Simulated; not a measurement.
# O8W2Co2, r2SCAN: a self-consistent calculation at fixed positions

Program: an electronic-structure code (development build), plane waves with its own PAW datasets. The cell is a slab in vacuum. It was generated, and needn't be a real material.

## Input

Lengths are in Å, energies in eV and positions fractional. Keys for the starting density, mixing and convergence are left out.

```yaml
crystal:
  lattice:
    - [4.913696, 0.0, 0.0]
    - [-0.018056, 4.488783, 0.0]
    - [0.0, 0.0, 12.612526]
  atoms:
    - { symbol: O, position: [0.38579, 0.226885, 0.377069] }
    - { symbol: O, position: [0.106811, 0.710635, 0.381415] }
    - { symbol: O, position: [0.59794, 0.753105, 0.054286] }
    - { symbol: O, position: [0.901515, 0.24886, 0.054682] }
    - { symbol: W, position: [0.241103, 0.973584, 0.29232] }
    - { symbol: W, position: [0.750513, 0.994801, 0.142258] }
    - { symbol: O, position: [0.928813, 0.19828, 0.260803] }
    - { symbol: O, position: [0.562087, 0.764625, 0.265942] }
    - { symbol: O, position: [0.047093, 0.77331, 0.17114] }
    - { symbol: O, position: [0.418178, 0.208423, 0.169455] }
    - { symbol: Co, position: [0.239804, 0.496146, 0.075455] }
    - { symbol: Co, position: [0.746819, 0.469816, 0.357877] }
kpoints:
  mp_grid: { grid: [4, 4, 1], shift: [0.0, 0.0, 0.0] }
magnetization:
  spin_polarized: false
scf:
  occupations: { method: fermi_dirac }
  lower_state_search: "off"
hamiltonian:
  pseudopotentials: { kind: paw }
  xc: r2scan
basis:
  ecutwfc: 500
```

## Result

- Free energy: -35602.3127 eV per cell, -2966.8594 eV per atom (its zero depends on the PAW datasets)
- Energy extrapolated to zero smearing: -35602.1856 eV per cell
- Valence electrons: 110
- k-points at the start of the run: 10
- Spin: not polarised

Electrons near each atom are the smooth valence density's integral over a sphere (radii in Å: O 0.95, W 1.40, Co 1.39). The spheres may overlap, only waves up to 11 Å⁻¹ are summed, and the values aren't ionic charges.

| Atom | Electrons |
|---|---|
| O 1 | 5.84 |
| O 2 | 5.79 |
| O 3 | 5.83 |
| O 4 | 5.81 |
| W 5 | 14.28 |
| W 6 | 14.38 |
| O 7 | 5.93 |
| O 8 | 5.87 |
| O 9 | 5.96 |
| O 10 | 5.85 |
| Co 11 | 16.45 |
| Co 12 | 16.42 |

Long-wave Fourier components of the smooth valence density, as its integral over the cell times exp(-iG·r), in electrons:

| h k l | d, Å | Re | Im |
|---|---|---|---|
| 0 0 1 | 12.613 | 16.5 | -78.0 |
| 0 0 2 | 6.306 | -14.7 | -6.41 |
| 1 0 0 | 4.914 | 1.73 | -0.47 |
| 1 0 1 | 4.579 | 1.82 | -5.52 |
| 1 0 -1 | 4.579 | 0.17 | -3.34 |
| 0 1 0 | 4.489 | -5.04 | -0.86 |
| 0 1 1 | 4.229 | 0.68 | -1.84 |
| 0 1 -1 | 4.229 | 1.31 | 3.69 |
| 0 0 3 | 4.204 | 17.4 | -24.0 |
| 1 0 2 | 3.876 | -5.16 | -4.19 |
| 1 0 -2 | 3.876 | 5.37 | -1.69 |
| 0 1 2 | 3.657 | -15.6 | -8.95 |
| 0 1 -2 | 3.657 | -18.6 | 7.01 |
| 1 -1 0 | 3.321 | -3.26 | 1.12 |

This state isn't known to be the ground state.
